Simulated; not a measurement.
# Ba2ReO6Cd, PBE: a self-consistent calculation at fixed positions

Program: an electronic-structure code (development build), plane waves with its own PAW datasets. The cell is a known structure type with other elements put in, then strained and with its atoms displaced. It was generated, and needn't be a real material.

## Input

Lengths are in Å, energies in eV and positions fractional. Keys for the starting density, mixing and convergence are left out.

```yaml
crystal:
  lattice:
    - [-0.132122, 4.012988, 3.948752]
    - [4.102948, -0.073655, 3.890285]
    - [4.196954, 4.048527, -0.16766]
  atoms:
    - { symbol: Ba, position: [0.242556, 0.26454, 0.230694] }
    - { symbol: Ba, position: [0.754568, 0.747403, 0.757898] }
    - { symbol: Re, position: [0.003004, 0.9984, 0.997592] }
    - { symbol: O, position: [0.728265, 0.236526, 0.258903] }
    - { symbol: O, position: [0.242801, 0.761019, 0.243641] }
    - { symbol: O, position: [0.230362, 0.764945, 0.769767] }
    - { symbol: O, position: [0.763179, 0.210792, 0.774775] }
    - { symbol: O, position: [0.26754, 0.236044, 0.766828] }
    - { symbol: O, position: [0.772933, 0.762497, 0.232363] }
    - { symbol: Cd, position: [0.493634, 0.496602, 0.476483] }
kpoints:
  mp_grid: { grid: [4, 4, 4], shift: [0.0, 0.5, 0.0] }
magnetization:
  spin_polarized: false
scf:
  occupations: { method: fermi_dirac }
  lower_state_search: "off"
hamiltonian:
  pseudopotentials: { kind: paw }
  xc: pbe
basis:
  ecutwfc: 420
```

## Result

- Free energy: -34430.4122 eV per cell, -3443.0412 eV per atom (its zero depends on the PAW datasets)
- Energy extrapolated to zero smearing: -34430.3173 eV per cell
- Valence electrons: 91
- k-points at the start of the run: 32
- Spin: not polarised

Electrons near each atom are the smooth valence density's integral over a sphere (radii in Å: Ba 1.40, Re 1.40, O 0.95, Cd 1.40). The spheres may overlap, only waves up to 11 Å⁻¹ are summed, and the values aren't ionic charges.

| Atom | Electrons |
|---|---|
| Ba 1 | 7.41 |
| Ba 2 | 7.40 |
| Re 3 | 14.43 |
| O 4 | 5.70 |
| O 5 | 5.76 |
| O 6 | 5.69 |
| O 7 | 5.72 |
| O 8 | 5.73 |
| O 9 | 5.75 |
| Cd 10 | 19.38 |

Long-wave Fourier components of the smooth valence density, as its integral over the cell times exp(-iG·r), in electrons:

| h k l | d, Å | Re | Im |
|---|---|---|---|
| 0 0 1 | 4.840 | -1.56 | -2.39 |
| 1 0 0 | 4.780 | -4.17 | -0.94 |
| 0 1 0 | 4.696 | -2.55 | -0.10 |
| 1 1 1 | 4.581 | -4.61 | -3.36 |
| 0 1 1 | 4.211 | 25.7 | 4.35 |
| 1 0 1 | 4.066 | 25.7 | 2.33 |
| 1 1 0 | 3.998 | 25.6 | 4.44 |
| 1 0 -1 | 2.983 | 19.4 | -2.37 |
| 1 -1 0 | 2.940 | 19.0 | -1.11 |
| 1 1 2 | 2.910 | 17.7 | 4.90 |
| 0 1 -1 | 2.891 | 18.7 | -2.68 |
| 1 2 1 | 2.822 | 17.6 | 4.47 |
| 2 1 1 | 2.812 | 17.4 | 6.78 |
| 1 -1 -1 | 2.559 | -4.85 | 0.89 |

This state isn't known to be the ground state.
